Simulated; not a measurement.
# Au3Si3Mg3, a composed functional: a self-consistent calculation at fixed positions

Program: an electronic-structure code (development build), plane waves with its own PAW datasets. The cell is a known structure type with other elements put in, then strained and with its atoms displaced. It was generated, and needn't be a real material.

## Input

Lengths are in Å, energies in eV and positions fractional. Keys for the starting density, mixing and convergence are left out.

```yaml
crystal:
  lattice:
    - [7.279158, 0.023242, -0.015668]
    - [-3.619451, 6.323164, 0.02528]
    - [-0.007174, 0.009224, 3.384989]
  atoms:
    - { symbol: Au, position: [0.987399, 0.009091, 0.01614] }
    - { symbol: Au, position: [0.324952, 0.67207, 0.392981] }
    - { symbol: Au, position: [0.692494, 0.35581, 0.55105] }
    - { symbol: Si, position: [0.296832, 0.007851, 0.531194] }
    - { symbol: Si, position: [0.725267, 0.688054, 0.432992] }
    - { symbol: Si, position: [0.963533, 0.238853, 0.517847] }
    - { symbol: Mg, position: [0.630155, 0.999777, 0.969031] }
    - { symbol: Mg, position: [0.375042, 0.406706, 0.960152] }
    - { symbol: Mg, position: [0.002173, 0.619411, 0.091135] }
kpoints:
  mp_grid: { grid: [3, 3, 5], shift: [0.0, 0.0, 0.0] }
magnetization:
  spin_polarized: false
scf:
  occupations: { method: gaussian, width: 0.1557 }
  lower_state_search: "off"
hamiltonian:
  pseudopotentials: { kind: paw }
  xc: { exchange: { pbe: 0.53, rpw86: 0.47 }, correlation: pbe }
basis:
  ecutwfc: 420
```

## Result

- Free energy: -47270.1609 eV per cell, -5252.2401 eV per atom (its zero depends on the PAW datasets)
- Energy extrapolated to zero smearing: -47270.1435 eV per cell
- Valence electrons: 99
- k-points at the start of the run: 23
- Spin: not polarised

Electrons near each atom are the smooth valence density's integral over a sphere (radii in Å: Au 1.40, Si 1.40, Mg 1.40). The spheres may overlap, only waves up to 11 Å⁻¹ are summed, and the values aren't ionic charges.

| Atom | Electrons |
|---|---|
| Au 1 | 18.11 |
| Au 2 | 18.00 |
| Au 3 | 18.10 |
| Si 4 | 3.13 |
| Si 5 | 3.41 |
| Si 6 | 3.49 |
| Mg 7 | 9.14 |
| Mg 8 | 9.01 |
| Mg 9 | 9.26 |

Long-wave Fourier components of the smooth valence density, as its integral over the cell times exp(-iG·r), in electrons:

| h k l | d, Å | Re | Im |
|---|---|---|---|
| 0 1 0 | 6.335 | -4.55 | 1.49 |
| 1 0 0 | 6.329 | 1.26 | 2.93 |
| 1 -1 0 | 6.294 | -4.01 | 3.37 |
| 1 1 0 | 3.663 | 29.3 | 10.9 |
| 1 -2 0 | 3.643 | 25.6 | 18.9 |
| 2 -1 0 | 3.639 | 27.5 | -12.8 |
| 0 0 1 | 3.385 | 7.16 | -6.24 |
| 0 2 0 | 3.167 | 12.1 | -1.45 |
| 2 0 0 | 3.164 | 1.27 | 4.42 |
| 2 -2 0 | 3.147 | 7.55 | 5.09 |
| 0 1 1 | 2.992 | 32.3 | 3.61 |
| 1 -1 -1 | 2.989 | 14.2 | 1.97 |
| 1 0 -1 | 2.986 | 24.4 | 3.73 |
| 1 0 1 | 2.984 | 6.23 | -6.45 |

This state isn't known to be the ground state.
